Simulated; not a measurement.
# InLi2Be, r2SCAN: a self-consistent calculation at fixed positions

Program: an electronic-structure code (development build), plane waves with its own PAW datasets. The cell is a known structure type with other elements put in, then strained and with its atoms displaced. It was generated, and needn't be a real material.

## Input

Lengths are in Å, energies in eV and positions fractional. Keys for the starting density, mixing and convergence are left out.

```yaml
crystal:
  lattice:
    - [-0.063875, 3.092099, 3.166205]
    - [3.059085, -0.023307, 3.125637]
    - [3.083488, 3.075934, -0.04771]
  atoms:
    - { symbol: In, position: [0.98157, 0.026461, 0.97242] }
    - { symbol: Li, position: [0.251665, 0.310137, 0.240097] }
    - { symbol: Be, position: [0.719051, 0.773837, 0.797777] }
    - { symbol: Li, position: [0.518849, 0.494272, 0.529446] }
kpoints:
  mp_grid: { grid: [5, 5, 5], shift: [0.0, 0.0, 0.0] }
magnetization:
  spin_polarized: false
scf:
  occupations: { method: methfessel_paxton, width: 0.2477 }
  lower_state_search: "off"
hamiltonian:
  pseudopotentials: { kind: paw }
  xc: r2scan
basis:
  ecutwfc: 500
```

## Result

- Free energy: -6115.7146 eV per cell, -1528.9286 eV per atom (its zero depends on the PAW datasets)
- Energy extrapolated to zero smearing: -6115.7144 eV per cell
- Valence electrons: 21
- k-points at the start of the run: 63
- Spin: not polarised

Electrons near each atom are the smooth valence density's integral over a sphere (radii in Å: In 1.40, Li 1.40, Be 1.31). The spheres may overlap, only waves up to 11 Å⁻¹ are summed, and the values aren't ionic charges.

| Atom | Electrons |
|---|---|
| In 1 | 11.62 |
| Li 2 | 2.87 |
| Be 3 | 1.61 |
| Li 4 | 2.76 |

Long-wave Fourier components of the smooth valence density, as its integral over the cell times exp(-iG·r), in electrons:

| h k l | d, Å | Re | Im |
|---|---|---|---|
| 1 0 0 | 3.651 | 6.54 | 0.06 |
| 0 0 1 | 3.626 | 7.04 | 0.66 |
| 0 1 0 | 3.590 | 5.93 | -2.60 |
| 1 1 1 | 3.554 | 7.09 | 2.75 |
| 1 1 0 | 3.169 | 7.44 | 0.14 |
| 0 1 1 | 3.102 | 7.34 | 0.64 |
| 1 0 1 | 3.095 | 6.78 | 1.62 |
| 1 0 -1 | 2.249 | 8.72 | -0.27 |
| 0 1 -1 | 2.217 | 8.11 | -2.11 |
| 2 1 1 | 2.212 | 8.17 | 0.16 |
| 1 -1 0 | 2.205 | 8.18 | 1.83 |
| 1 2 1 | 2.186 | 7.99 | -1.60 |
| 1 1 2 | 2.177 | 8.00 | 0.43 |
| 2 1 0 | 1.919 | 3.53 | 1.98 |

This state isn't known to be the ground state.
